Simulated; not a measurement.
# Si2V4O8, a composed functional: a self-consistent calculation at fixed positions

Program: an electronic-structure code (development build), plane waves with its own PAW datasets. The cell is a known structure type with other elements put in, at an estimated volume. It was generated, and needn't be a real material.

## Input

Lengths are in Å, energies in eV and positions fractional. Keys for the starting density, mixing and convergence are left out.

```yaml
crystal:
  lattice:
    - [0.0, 3.95002126, 3.95002126]
    - [3.95002126, 0.0, 3.95002126]
    - [3.95002126, 3.95002126, 0.0]
  atoms:
    - { symbol: Si, position: [0.125, 0.125, 0.125] }
    - { symbol: Si, position: [0.875, 0.875, 0.875] }
    - { symbol: V, position: [0.5, 0.5, 0.5] }
    - { symbol: V, position: [0.0, 0.5, 0.5] }
    - { symbol: V, position: [0.5, 0.5, 0.0] }
    - { symbol: V, position: [0.5, 0.0, 0.5] }
    - { symbol: O, position: [0.2441, 0.2441, 0.2441] }
    - { symbol: O, position: [0.2323, 0.7559, 0.7559] }
    - { symbol: O, position: [0.2441, 0.2441, 0.7677] }
    - { symbol: O, position: [0.7559, 0.2323, 0.7559] }
    - { symbol: O, position: [0.7677, 0.2441, 0.2441] }
    - { symbol: O, position: [0.7559, 0.7559, 0.7559] }
    - { symbol: O, position: [0.2441, 0.7677, 0.2441] }
    - { symbol: O, position: [0.7559, 0.7559, 0.2323] }
kpoints:
  mp_grid: { grid: [4, 4, 4], shift: [0.0, 0.0, 0.0] }
magnetization:
  spin_polarized: false
scf:
  occupations: { method: fermi_dirac, width: 0.0797 }
  lower_state_search: "off"
hamiltonian:
  pseudopotentials: { kind: paw }
  xc:
    exchange: { pbe: { weight: 1.0, kappa: 0.586, mu: 0.2006 } }
    correlation: pbe
basis:
  ecutwfc: 420
```

## Result

- Free energy: -17406.7616 eV per cell, -1243.3401 eV per atom (its zero depends on the PAW datasets)
- Energy extrapolated to zero smearing: -17406.6858 eV per cell
- Valence electrons: 108
- k-points at the start of the run: 8
- Spin: not polarised

Electrons near each atom are the smooth valence density's integral over a sphere (radii in Å: Si 1.40, V 1.40, O 0.95). The spheres may overlap, only waves up to 11 Å⁻¹ are summed, and the values aren't ionic charges.

| Atom | Electrons |
|---|---|
| Si 1 | 7.28 |
| Si 2 | 7.28 |
| V 3 | 13.12 |
| V 4 | 13.12 |
| V 5 | 13.12 |
| V 6 | 13.12 |
| O 7 | 5.94 |
| O 8 | 5.94 |
| O 9 | 5.94 |
| O 10 | 5.94 |
| O 11 | 5.94 |
| O 12 | 5.94 |
| O 13 | 5.94 |
| O 14 | 5.94 |

Long-wave Fourier components of the smooth valence density, as its integral over the cell times exp(-iG·r), in electrons:

| h k l | d, Å | Re | Im |
|---|---|---|---|
| 0 0 1 | 4.561 | -15.6 | 0.00 |
| 0 1 0 | 4.561 | -15.6 | 0.00 |
| 1 0 0 | 4.561 | -15.6 | 0.00 |
| 1 1 1 | 4.561 | 15.6 | 0.00 |
| 0 1 -1 | 2.793 | 1.77 | 0.00 |
| 1 0 -1 | 2.793 | 1.77 | 0.00 |
| 1 1 2 | 2.793 | -1.77 | 0.00 |
| 1 2 1 | 2.793 | -1.77 | 0.00 |
| 1 -1 0 | 2.793 | 1.77 | 0.00 |
| 2 1 1 | 2.793 | -1.77 | 0.00 |
| 0 1 2 | 2.382 | -15.0 | 0.00 |
| 0 2 1 | 2.382 | -15.0 | 0.00 |
| 1 0 2 | 2.382 | -15.0 | 0.00 |
| 1 1 -1 | 2.382 | 15.0 | 0.00 |

This state isn't known to be the ground state.
